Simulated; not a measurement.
# ZnAg3, PBE: a self-consistent calculation at fixed positions

Program: an electronic-structure code (development build), plane waves with its own PAW datasets. The cell is a known structure type with other elements put in, then strained and with its atoms displaced. It was generated, and needn't be a real material.

## Input

Lengths are in Å, energies in eV and positions fractional. Keys for the starting density, mixing and convergence are left out.

```yaml
crystal:
  lattice:
    - [4.270602, 0.06492, 0.149101]
    - [0.06492, 4.089187, 0.052186]
    - [0.149101, 0.052186, 4.048076]
  atoms:
    - { symbol: Zn, position: [0.02744, 0.014732, 0.057751] }
    - { symbol: Ag, position: [0.029285, 0.540889, 0.420158] }
    - { symbol: Ag, position: [0.457689, 0.004342, 0.553801] }
    - { symbol: Ag, position: [0.59342, 0.536978, 0.92263] }
kpoints:
  mp_grid: { grid: [4, 5, 5], shift: [0.5, 0.5, 0.5] }
magnetization:
  spin_polarized: false
scf:
  occupations: { method: fermi_dirac }
  lower_state_search: "off"
hamiltonian:
  pseudopotentials: { kind: paw }
  xc: pbe
basis:
  ecutwfc: 420
```

## Result

- Free energy: -26089.9010 eV per cell, -6522.4753 eV per atom (its zero depends on the PAW datasets)
- Energy extrapolated to zero smearing: -26089.8816 eV per cell
- Valence electrons: 69
- k-points at the start of the run: 50
- Spin: not polarised

Electrons near each atom are the smooth valence density's integral over a sphere (radii in Å: Zn 1.40, Ag 1.40). The spheres may overlap, only waves up to 11 Å⁻¹ are summed, and the values aren't ionic charges.

| Atom | Electrons |
|---|---|
| Zn 1 | 11.25 |
| Ag 2 | 18.17 |
| Ag 3 | 18.15 |
| Ag 4 | 18.16 |

Long-wave Fourier components of the smooth valence density, as its integral over the cell times exp(-iG·r), in electrons:

| h k l | d, Å | Re | Im |
|---|---|---|---|
| 1 0 0 | 4.261 | -2.79 | -0.03 |
| 0 1 0 | 4.087 | -4.52 | 6.00 |
| 0 0 1 | 4.040 | -4.99 | 1.34 |
| 1 0 1 | 3.041 | -4.77 | -7.97 |
| 1 1 0 | 2.994 | -6.92 | -9.03 |
| 0 1 1 | 2.908 | -4.07 | 0.66 |
| 1 -1 0 | 2.907 | -4.29 | -9.42 |
| 0 1 -1 | 2.839 | -4.01 | -1.89 |
| 1 0 -1 | 2.833 | 2.83 | 26.7 |
| 1 1 1 | 2.487 | 37.6 | -8.33 |
| 1 -1 1 | 2.395 | 35.8 | 3.38 |
| 1 1 -1 | 2.331 | 24.0 | -11.6 |
| 1 -1 -1 | 2.325 | 30.7 | -3.72 |
| 2 0 0 | 2.130 | 26.1 | -9.29 |

This state isn't known to be the ground state.
